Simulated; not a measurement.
# YbB2Al2, HSE06: a self-consistent calculation at fixed positions

Program: an electronic-structure code (development build), plane waves with its own PAW datasets. The cell is a known structure type with other elements put in, at an estimated volume. It was generated, and needn't be a real material.

## Input

Lengths are in Å, energies in eV and positions fractional. Keys for the starting density, mixing and convergence are left out.

```yaml
crystal:
  lattice:
    - [1.871627, 3.241752, 0.0]
    - [-1.871627, 3.241752, 0.0]
    - [0.0, 0.0, 6.331911]
  atoms:
    - { symbol: Yb, position: [0.0, 0.0, 0.0] }
    - { symbol: B, position: [0.33333, 0.33334, 0.2585] }
    - { symbol: B, position: [0.66667, 0.66666, 0.7415] }
    - { symbol: Al, position: [0.33333, 0.33334, 0.6323] }
    - { symbol: Al, position: [0.66667, 0.66666, 0.3677] }
kpoints:
  mp_grid: { grid: [3, 3, 2], shift: [0, 0, 0] }
magnetization:
  spin_polarized: false
scf:
  occupations: { method: fermi_dirac }
hamiltonian:
  pseudopotentials: { kind: paw }
  xc: hse06
basis:
  ecutwfc: 420
```

## Result

The hybrid ran on the mesh above. Its free energy and density were then corrected to a 6×6×3 mesh, by adding the change that a PBE run showed between the two meshes.

- Free energy: -15181.3749 eV per cell, -3036.2750 eV per atom (its zero depends on the PAW datasets)
- Valence electrons: 36
- k-points at the start of the run: 6
- Spin: not polarised

Electrons near each atom are the smooth valence density's integral over a sphere (radii in Å: Yb 1.40, B 1.15, Al 1.40). The spheres may overlap, only waves up to 11 Å⁻¹ are summed, and the values aren't ionic charges.

| Atom | Electrons |
|---|---|
| Yb 1 | 22.16 |
| B 2 | 2.71 |
| B 3 | 2.71 |
| Al 4 | 2.33 |
| Al 5 | 2.33 |

Long-wave Fourier components of the smooth valence density, as its integral over the cell times exp(-iG·r), in electrons:

| h k l | d, Å | Re | Im |
|---|---|---|---|
| 0 0 1 | 6.332 | 18.6 | 0.00 |
| 1 1 0 | 3.242 | 14.9 | 0.00 |
| 0 1 0 | 3.242 | 14.9 | 0.00 |
| 1 0 0 | 3.242 | 14.9 | 0.00 |
| 0 0 2 | 3.166 | 13.8 | 0.00 |
| 0 1 1 | 2.886 | 14.7 | 0.00 |
| 0 1 -1 | 2.886 | 18.2 | 0.00 |
| 1 0 1 | 2.886 | 14.7 | 0.00 |
| 1 0 -1 | 2.886 | 18.2 | 0.00 |
| 1 1 1 | 2.886 | 18.2 | 0.00 |
| 1 1 -1 | 2.886 | 14.7 | 0.00 |
| 0 1 2 | 2.265 | 14.3 | 0.00 |
| 0 1 -2 | 2.265 | 14.1 | 0.00 |
| 1 0 2 | 2.265 | 14.3 | 0.00 |

This state isn't known to be the ground state.
